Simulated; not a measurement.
# Ti2O6Eu2, PBE: a self-consistent calculation at fixed positions

Program: an electronic-structure code (development build), plane waves with its own PAW datasets. The cell is strained, with displaced atoms. It was generated, and needn't be a real material.

## Input

Lengths are in Å, energies in eV and positions fractional. Keys for the starting density, mixing and convergence are left out.

```yaml
crystal:
  lattice:
    - [4.034757, -0.074429, -3.861057]
    - [-0.056634, 3.781686, 0.017795]
    - [3.990322, -0.038839, 3.816622]
  atoms:
    - { symbol: Ti, position: [0.004234, 0.499778, 0.496418] }
    - { symbol: Ti, position: [0.503007, 0.491194, 0.991998] }
    - { symbol: O, position: [0.259263, 0.504082, 0.249756] }
    - { symbol: O, position: [0.763674, 0.505848, 0.744901] }
    - { symbol: O, position: [0.255065, 0.499429, 0.763407] }
    - { symbol: O, position: [0.745741, 0.512532, 0.251651] }
    - { symbol: O, position: [0.003282, 0.995061, 0.500316] }
    - { symbol: O, position: [0.516571, 0.001013, 0.990647] }
    - { symbol: Eu, position: [0.999331, 0.981944, 0.993671] }
    - { symbol: Eu, position: [0.491675, 0.99787, 0.496853] }
kpoints:
  mp_grid: { grid: [3, 5, 3], shift: [0.0, 0.0, 0.5] }
magnetization:
  spin_polarized: false
scf:
  occupations: { method: fermi_dirac }
  lower_state_search: "off"
hamiltonian:
  pseudopotentials: { kind: paw }
  xc: pbe
basis:
  ecutwfc: 420
```

## Result

- Free energy: -25939.8319 eV per cell, -2593.9832 eV per atom (its zero depends on the PAW datasets)
- Energy extrapolated to zero smearing: -25939.0963 eV per cell
- Valence electrons: 94
- k-points at the start of the run: 23
- Spin: not polarised

Electrons near each atom are the smooth valence density's integral over a sphere (radii in Å: Ti 1.40, O 0.95, Eu 1.40). The spheres may overlap, only waves up to 11 Å⁻¹ are summed, and the values aren't ionic charges.

| Atom | Electrons |
|---|---|
| Ti 1 | 12.33 |
| Ti 2 | 12.40 |
| O 3 | 5.76 |
| O 4 | 5.77 |
| O 5 | 5.73 |
| O 6 | 5.71 |
| O 7 | 5.78 |
| O 8 | 5.78 |
| Eu 9 | 14.70 |
| Eu 10 | 14.70 |

Long-wave Fourier components of the smooth valence density, as the integral over the cell of the density times exp(-iG·r), in electrons:

| h k l | d, Å | Re | Im |
|---|---|---|---|
| 1 0 0 | 5.577 | -0.13 | -0.27 |
| 0 0 1 | 5.516 | 0.21 | 0.87 |
| 1 0 1 | 4.011 | -3.99 | 1.57 |
| 1 0 -1 | 3.838 | -3.95 | 0.54 |
| 0 1 0 | 3.780 | -4.07 | 1.81 |
| 1 -1 0 | 3.169 | 0.53 | -1.63 |
| 0 1 -1 | 3.138 | -0.57 | 0.12 |
| 0 1 1 | 3.099 | 0.06 | 0.70 |
| 1 1 0 | 3.091 | -0.32 | 1.55 |
| 1 -1 1 | 2.792 | 23.1 | 0.00 |
| 2 0 0 | 2.789 | 23.1 | 0.63 |
| 0 0 2 | 2.758 | 22.8 | 3.06 |
| 1 1 1 | 2.712 | 22.3 | 2.90 |
| 1 -1 -1 | 2.706 | 22.3 | -0.25 |

This state isn't known to be the ground state. Spin polarisation was switched off, and a magnetic state may lie much lower.
